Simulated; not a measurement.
# NaF, RPBE: a self-consistent calculation at fixed positions

Program: an electronic-structure code (development build), plane waves with its own PAW datasets. The cell matches entry 9007463 of the Crystallography Open Database, at 1.044 times its volume per atom.

## Input

Lengths are in Å, energies in eV and positions fractional. Keys for the starting density, mixing and convergence are left out.

```yaml
crystal:
  lattice:
    - [0.0, 2.37027482, 2.37027482]
    - [2.37027482, 0.0, 2.37027482]
    - [2.37027482, 2.37027482, 0.0]
  atoms:
    - { symbol: Na, position: [0.0, 0.0, 0.0] }
    - { symbol: F, position: [0.5, 0.5, 0.5] }
kpoints:
  mp_grid: { grid: [7, 7, 7], shift: [0.0, 0.0, 0.0] }
magnetization:
  spin_polarized: false
scf:
  occupations: { method: fermi_dirac, width: 0.0395 }
hamiltonian:
  pseudopotentials: { kind: paw }
  xc: rpbe
basis:
  ecutwfc: 420
```

## Result

- Free energy: -2302.1633 eV per cell, -1151.0816 eV per atom (its zero depends on the PAW datasets)
- Energy extrapolated to zero smearing: -2302.1633 eV per cell
- Valence electrons: 16
- k-points at the start of the run: 20
- Spin: not polarised

Electrons near each atom are the smooth valence density's integral over a sphere (radii in Å: Na 1.40, F 0.96). The spheres may overlap, only waves up to 11 Å⁻¹ are summed, and the values aren't ionic charges.

| Atom | Electrons |
|---|---|
| Na 1 | 8.36 |
| F 2 | 6.73 |

Long-wave Fourier components of the smooth valence density, as its integral over the cell times exp(-iG·r), in electrons:

| h k l | d, Å | Re | Im |
|---|---|---|---|
| 0 0 1 | 2.737 | 1.14 | 0.00 |
| 0 1 0 | 2.737 | 1.14 | 0.00 |
| 1 0 0 | 2.737 | 1.14 | 0.00 |
| 1 1 1 | 2.737 | 1.14 | 0.00 |
| 0 1 1 | 2.370 | 10.7 | 0.00 |
| 1 0 1 | 2.370 | 10.7 | 0.00 |
| 1 1 0 | 2.370 | 10.7 | 0.00 |
| 0 1 -1 | 1.676 | 7.71 | 0.00 |
| 1 0 -1 | 1.676 | 7.71 | 0.00 |
| 1 1 2 | 1.676 | 7.71 | 0.00 |
| 1 -1 0 | 1.676 | 7.71 | 0.00 |
| 1 2 1 | 1.676 | 7.71 | 0.00 |
| 2 1 1 | 1.676 | 7.71 | 0.00 |
| 0 1 2 | 1.429 | 1.34 | 0.00 |

This state isn't known to be the ground state.
